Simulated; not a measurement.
# OsS2Rb, PBEsol +U with spin-orbit coupling: a self-consistent calculation at fixed positions

Program: an electronic-structure code (development build), plane waves with its own PAW datasets. The cell is a known structure type with other elements put in, then strained and with its atoms displaced. It was generated, and needn't be a real material.

## Input

Lengths are in Å, energies in eV and positions fractional. Keys for the starting density, mixing and convergence are left out.

```yaml
crystal:
  lattice:
    - [4.075555, -0.040976, 0.055262]
    - [-2.073264, 3.540854, -0.03287]
    - [-1.949683, 1.183006, 7.232759]
  atoms:
    - { symbol: Os, position: [0.561655, 0.546697, 0.526072], spin: 2, spin_axis: [-0.25709, 0.15599, 0.95372] }
    - { symbol: S, position: [0.265911, 0.727, 0.718588] }
    - { symbol: S, position: [0.790683, 0.231803, 0.298176] }
    - { symbol: Rb, position: [0.994594, 0.993349, 0.013613] }
kpoints:
  mp_grid: { grid: [5, 5, 3], shift: [0.5, 0.0, 0.0] }
magnetization:
  noncollinear: true
  spin_orbit: true
scf:
  occupations: { method: fermi_dirac, width: 0.0138 }
hamiltonian:
  pseudopotentials: { kind: paw_fr }
  xc: pbesol
  hubbard:
    projectors: all-electron-ortho-atomic
    sites: [{ species: Os, l: d, u_eff: 1.47 }]
basis:
  ecutwfc: 420
```

## Result

- Free energy: -16264.9340 eV per cell, -4066.2335 eV per atom (its zero depends on the PAW datasets)
- Energy extrapolated to zero smearing: -16264.9340 eV per cell
- Valence electrons: 37
- k-points at the start of the run: 75
- Spin: spinor wavefunctions
- Total spin moment of the cell: about (0.1, -0.3, 0.3) μB

Electrons near each atom are the smooth valence density's integral over a sphere (radii in Å: Os 1.40, S 1.32, Rb 1.40). The spheres may overlap, only waves up to 11 Å⁻¹ are summed, and the values aren't ionic charges. The spin moments are the program's own, under a smooth weight round each atom that overlaps its neighbours', so an atom can show some of a neighbour's spin and they needn't add up to the total.

| Atom | Electrons | Spin moment (x, y, z), μB |
|---|---|---|
| Os 1 | 14.17 | 0.03, -0.23, 0.19 |
| S 2 | 5.18 | 0.00, -0.01, 0.00 |
| S 3 | 5.11 | 0.00, 0.00, 0.00 |
| Rb 4 | 7.51 | 0.00, 0.00, 0.00 |

Eigenvalues of the Hubbard occupation matrices (spin and orbital together):

- Os 1 5d: 0.14 0.39 0.40 0.40 0.42 0.96 0.97 0.97 0.98 0.99

Long-wave Fourier components of the smooth valence density, as its integral over the cell times exp(-iG·r), in electrons:

| h k l | d, Å | Re | Im |
|---|---|---|---|
| 0 0 1 | 7.260 | -9.17 | 1.80 |
| 0 0 2 | 3.630 | 9.02 | -3.64 |
| 1 -1 -1 | 3.497 | -4.14 | -0.64 |
| 0 1 0 | 3.476 | -4.96 | 3.14 |
| 1 0 0 | 3.463 | -4.05 | 3.94 |
| 1 -1 0 | 3.407 | 8.87 | 0.95 |
| 0 1 1 | 3.347 | 7.69 | -5.09 |
| 1 0 -1 | 3.307 | 8.33 | -0.89 |
| 1 0 1 | 2.972 | 16.3 | -5.98 |
| 0 1 -1 | 2.959 | 17.7 | 0.25 |
| 1 -1 -2 | 2.944 | 17.0 | 1.81 |
| 1 -1 1 | 2.790 | -3.07 | 1.29 |
| 0 1 2 | 2.734 | -0.87 | 4.37 |
| 1 0 -2 | 2.697 | -2.84 | 1.09 |

This state isn't known to be the ground state.
